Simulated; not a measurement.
# SbZn5, PBE: a self-consistent calculation at fixed positions

Program: an electronic-structure code (development build), plane waves with its own PAW datasets. The cell is a known structure type with other elements put in, then strained and with its atoms displaced. It was generated, and needn't be a real material.

## Input

Lengths are in Å, energies in eV and positions fractional. Keys for the starting density, mixing and convergence are left out.

```yaml
crystal:
  lattice:
    - [2.699918, 4.681199, 0.026733]
    - [-2.622662, 4.636596, 0.028459]
    - [-0.001352, 0.024951, 4.202853]
  atoms:
    - { symbol: Sb, position: [0.026376, 0.010569, 0.01277] }
    - { symbol: Zn, position: [0.474489, 0.527118, 0.493689] }
    - { symbol: Zn, position: [0.455359, 0.973035, 0.492091] }
    - { symbol: Zn, position: [0.97115, 0.544101, 0.544175] }
    - { symbol: Zn, position: [0.329374, 0.353752, 0.039632] }
    - { symbol: Zn, position: [0.649576, 0.6497, 0.932775] }
kpoints:
  mp_grid: { grid: [4, 4, 4], shift: [0.5, 0.5, 0.0] }
magnetization:
  spin_polarized: false
scf:
  occupations: { method: fermi_dirac }
  lower_state_search: "off"
hamiltonian:
  pseudopotentials: { kind: paw }
  xc: pbe
basis:
  ecutwfc: 420
```

## Result

- Free energy: -23077.9392 eV per cell, -3846.3232 eV per atom (its zero depends on the PAW datasets)
- Energy extrapolated to zero smearing: -23077.9109 eV per cell
- Valence electrons: 75
- k-points at the start of the run: 32
- Spin: not polarised

Electrons near each atom are the smooth valence density's integral over a sphere (radii in Å: Sb 1.40, Zn 1.40). The spheres may overlap, only waves up to 11 Å⁻¹ are summed, and the values aren't ionic charges.

| Atom | Electrons |
|---|---|
| Sb 1 | 12.96 |
| Zn 2 | 11.48 |
| Zn 3 | 11.40 |
| Zn 4 | 11.39 |
| Zn 5 | 11.30 |
| Zn 6 | 11.54 |

Long-wave Fourier components of the smooth valence density, as its integral over the cell times exp(-iG·r), in electrons:

| h k l | d, Å | Re | Im |
|---|---|---|---|
| 1 1 0 | 4.658 | -4.92 | -6.62 |
| 1 0 0 | 4.655 | -9.09 | -5.21 |
| 0 1 0 | 4.588 | -10.2 | 5.54 |
| 0 0 1 | 4.203 | 0.46 | 2.55 |
| 1 1 1 | 3.139 | 15.2 | -2.16 |
| 1 0 1 | 3.127 | 3.51 | 1.04 |
| 1 0 -1 | 3.111 | 14.4 | -1.52 |
| 0 1 1 | 3.109 | 2.18 | -9.96 |
| 1 1 -1 | 3.102 | 5.65 | 4.33 |
| 0 1 -1 | 3.089 | 12.4 | -2.18 |
| 2 1 0 | 2.702 | 13.0 | 2.17 |
| 1 2 0 | 2.663 | 15.9 | -7.68 |
| 1 -1 0 | 2.661 | 16.1 | -1.34 |
| 2 2 0 | 2.329 | 14.2 | -0.20 |

This state isn't known to be the ground state.
